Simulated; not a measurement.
# Ag4Cd4, a composed functional: a self-consistent calculation at fixed positions

Program: an electronic-structure code (development build), plane waves with its own PAW datasets. The cell is strained, with displaced atoms. It was generated, and needn't be a real material.

## Input

Lengths are in Å, energies in eV and positions fractional. Keys for the starting density, mixing and convergence are left out.

```yaml
crystal:
  lattice:
    - [6.663582, 3.313683, -0.051126]
    - [-0.060261, 6.747889, -0.00729]
    - [-0.02374, -0.003645, 3.360253]
  atoms:
    - { symbol: Ag, position: [0.987614, 0.010779, 0.993045] }
    - { symbol: Ag, position: [0.985877, 0.503946, 0.999891] }
    - { symbol: Ag, position: [0.506871, 0.260265, 0.988336] }
    - { symbol: Ag, position: [0.49992, 0.750837, 0.00731] }
    - { symbol: Cd, position: [0.249514, 0.128091, 0.498831] }
    - { symbol: Cd, position: [0.249891, 0.623537, 0.515053] }
    - { symbol: Cd, position: [0.749257, 0.374944, 0.499987] }
    - { symbol: Cd, position: [0.759022, 0.859583, 0.49603] }
kpoints:
  mp_grid: { grid: [3, 3, 5], shift: [0.0, 0.5, 0.5] }
magnetization:
  spin_polarized: false
scf:
  occupations: { method: fermi_dirac }
  lower_state_search: "off"
hamiltonian:
  pseudopotentials: { kind: paw }
  xc: { exchange: pbe, correlation: none }
basis:
  ecutwfc: 420
```

## Result

- Free energy: -62824.9130 eV per cell, -7853.1141 eV per atom (its zero depends on the PAW datasets)
- Energy extrapolated to zero smearing: -62824.8819 eV per cell
- Valence electrons: 156
- k-points at the start of the run: 23
- Spin: not polarised

Electrons near each atom are the smooth valence density's integral over a sphere (radii in Å: Ag 1.40, Cd 1.40). The spheres may overlap, only waves up to 11 Å⁻¹ are summed, and the values aren't ionic charges.

| Atom | Electrons |
|---|---|
| Ag 1 | 18.09 |
| Ag 2 | 18.11 |
| Ag 3 | 18.08 |
| Ag 4 | 18.09 |
| Cd 5 | 18.76 |
| Cd 6 | 18.77 |
| Cd 7 | 18.84 |
| Cd 8 | 18.81 |

Long-wave Fourier components of the smooth valence density, as its integral over the cell times exp(-iG·r), in electrons:

| h k l | d, Å | Re | Im |
|---|---|---|---|
| 1 0 0 | 6.692 | 0.91 | 3.59 |
| 0 1 0 | 6.069 | -2.68 | 0.10 |
| 1 1 0 | 5.982 | 1.01 | -1.13 |
| 1 -1 0 | 3.753 | 2.07 | -1.03 |
| 2 1 0 | 3.691 | -2.01 | -0.22 |
| 1 2 0 | 3.373 | -3.34 | -4.55 |
| 0 0 1 | 3.360 | -3.24 | 1.88 |
| 2 0 0 | 3.346 | -3.59 | 4.75 |
| 0 2 0 | 3.034 | -2.93 | -0.81 |
| 1 0 -1 | 3.020 | -2.23 | 2.42 |
| 2 2 0 | 2.991 | 1.58 | 4.71 |
| 1 0 1 | 2.986 | 0.63 | 2.80 |
| 0 1 1 | 2.945 | 1.24 | -1.74 |
| 1 1 -1 | 2.940 | 4.12 | -2.46 |

This state isn't known to be the ground state.
